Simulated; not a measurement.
# Mn2V2, r2SCAN: a self-consistent calculation at fixed positions

Program: an electronic-structure code (development build), plane waves with its own PAW datasets. The cell is a crystal's, with a point defect. It was generated, and needn't be a real material.

## Input

Lengths are in Å, energies in eV and positions fractional. Keys for the starting density, mixing and convergence are left out.

```yaml
crystal:
  lattice:
    - [5.870242, -0.015569, -0.006964]
    - [-0.007785, 2.939491, 0.00229]
    - [-0.003482, 0.00229, 2.964]
  atoms:
    - { symbol: Mn, position: [0.995119, 0.998885, 0.012796] }
    - { symbol: V, position: [0.509455, 0.003905, 0.020115] }
    - { symbol: V, position: [0.251189, 0.505883, 0.5155] }
    - { symbol: Mn, position: [0.745144, 0.50793, 0.524713] }
kpoints:
  mp_grid: { grid: [3, 6, 6], shift: [0.0, 0.5, 0.0] }
magnetization:
  spin_polarized: false
scf:
  occupations: { method: fermi_dirac }
  lower_state_search: "off"
hamiltonian:
  pseudopotentials: { kind: paw }
  xc: r2scan
basis:
  ecutwfc: 500
```

## Result

- Free energy: -13641.6404 eV per cell, -3410.4101 eV per atom (its zero depends on the PAW datasets)
- Energy extrapolated to zero smearing: -13641.5826 eV per cell
- Valence electrons: 56
- k-points at the start of the run: 54
- Spin: not polarised

Electrons near each atom are the smooth valence density's integral over a sphere (radii in Å: Mn 1.40, V 1.40). The spheres may overlap, only waves up to 11 Å⁻¹ are summed, and the values aren't ionic charges.

| Atom | Electrons |
|---|---|
| Mn 1 | 14.78 |
| V 2 | 12.57 |
| V 3 | 12.47 |
| Mn 4 | 14.88 |

Long-wave Fourier components of the smooth valence density, as its integral over the cell times exp(-iG·r), in electrons:

| h k l | d, Å | Re | Im |
|---|---|---|---|
| 1 0 0 | 5.870 | 1.59 | 3.16 |
| 0 0 1 | 2.964 | 0.07 | 0.54 |
| 0 1 0 | 2.939 | 0.02 | 0.69 |
| 2 0 0 | 2.935 | -0.04 | -0.89 |
| 1 0 -1 | 2.648 | 3.09 | -1.36 |
| 1 0 1 | 2.643 | 1.75 | -1.10 |
| 1 -1 0 | 2.634 | 2.58 | -1.53 |
| 1 1 0 | 2.623 | 2.20 | -1.06 |
| 0 1 1 | 2.089 | 27.0 | -3.83 |
| 2 0 -1 | 2.088 | 27.0 | 3.28 |
| 0 1 -1 | 2.086 | 27.1 | 2.45 |
| 2 0 1 | 2.083 | 27.0 | -2.97 |
| 2 -1 0 | 2.083 | 27.1 | 0.85 |
| 2 1 0 | 2.071 | 27.0 | -0.53 |

This state isn't known to be the ground state.
